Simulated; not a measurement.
# O6Tl6F2C2, a composed functional: a self-consistent calculation at fixed positions

Program: an electronic-structure code (development build), plane waves with its own PAW datasets. The cell is disordered. It was generated, and needn't be a real material.

## Input

Lengths are in Å, energies in eV and positions fractional. Keys for the starting density, mixing and convergence are left out.

```yaml
crystal:
  lattice:
    - [6.824383, 1.037372, -0.628188]
    - [0.340137, 6.79809, 0.153568]
    - [1.025009, 0.290916, 7.059974]
  atoms:
    - { symbol: O, position: [0.040764, 0.022598, 0.847253] }
    - { symbol: O, position: [0.846324, 0.597496, 0.021314] }
    - { symbol: O, position: [0.734522, 0.601532, 0.61018] }
    - { symbol: O, position: [0.790982, 0.255199, 0.972737] }
    - { symbol: O, position: [0.512314, 0.326911, 0.568118] }
    - { symbol: O, position: [0.171755, 0.479525, 0.58858] }
    - { symbol: Tl, position: [0.16344, 0.885086, 0.202621] }
    - { symbol: Tl, position: [0.400432, 0.598461, 0.84936] }
    - { symbol: Tl, position: [0.271957, 0.350533, 0.228353] }
    - { symbol: Tl, position: [0.660575, 0.960152, 0.787478] }
    - { symbol: F, position: [0.293788, 0.132844, 0.916924] }
    - { symbol: F, position: [0.837613, 0.588946, 0.321043] }
    - { symbol: C, position: [0.448434, 0.724455, 0.468349] }
    - { symbol: C, position: [0.109275, 0.818124, 0.603346] }
    - { symbol: Tl, position: [0.666992, 0.979431, 0.254177] }
    - { symbol: Tl, position: [0.921786, 0.225125, 0.510843] }
kpoints:
  mp_grid: { grid: [3, 3, 3], shift: [0.5, 0.0, 0.5] }
magnetization:
  spin_polarized: false
scf:
  occupations: { method: fermi_dirac }
  lower_state_search: "off"
hamiltonian:
  pseudopotentials: { kind: paw }
  xc: { exchange: r2scan, correlation: pbesol }
basis:
  ecutwfc: 500
```

## Result

- Free energy: -74346.3218 eV per cell, -4646.6451 eV per atom (its zero depends on the PAW datasets)
- Energy extrapolated to zero smearing: -74346.1389 eV per cell
- Valence electrons: 136
- k-points at the start of the run: 14
- Spin: not polarised

Electrons near each atom are the smooth valence density's integral over a sphere (radii in Å: O 0.95, Tl 1.40, F 0.96, C 1.06). The spheres may overlap, only waves up to 11 Å⁻¹ are summed, and the values aren't ionic charges.

| Atom | Electrons |
|---|---|
| O 1 | 5.26 |
| O 2 | 5.19 |
| O 3 | 5.26 |
| O 4 | 5.22 |
| O 5 | 5.29 |
| O 6 | 5.27 |
| Tl 7 | 11.11 |
| Tl 8 | 11.08 |
| Tl 9 | 11.10 |
| Tl 10 | 11.05 |
| F 11 | 6.61 |
| F 12 | 6.54 |
| C 13 | 2.92 |
| C 14 | 2.91 |
| Tl 15 | 11.10 |
| Tl 16 | 11.06 |

Long-wave Fourier components of the smooth valence density, as its integral over the cell times exp(-iG·r), in electrons:

| h k l | d, Å | Re | Im |
|---|---|---|---|
| 0 0 1 | 7.115 | -0.65 | 0.55 |
| 1 0 0 | 6.789 | 1.30 | 3.04 |
| 0 1 0 | 6.663 | 3.65 | -2.52 |
| 1 1 0 | 5.295 | -0.11 | 2.66 |
| 1 0 1 | 5.026 | -8.80 | -15.8 |
| 0 1 1 | 5.016 | 11.3 | 1.36 |
| 1 0 -1 | 4.805 | -0.48 | 1.59 |
| 0 1 -1 | 4.724 | 11.3 | 4.93 |
| 1 1 1 | 4.427 | 2.46 | 12.2 |
| 1 -1 0 | 4.353 | 6.12 | 9.97 |
| 1 1 -1 | 4.089 | -3.98 | -11.3 |
| 1 -1 -1 | 3.731 | 13.5 | -10.1 |
| 1 -1 1 | 3.696 | -6.96 | -3.53 |
| 0 0 2 | 3.558 | -8.08 | 4.63 |

This state isn't known to be the ground state.
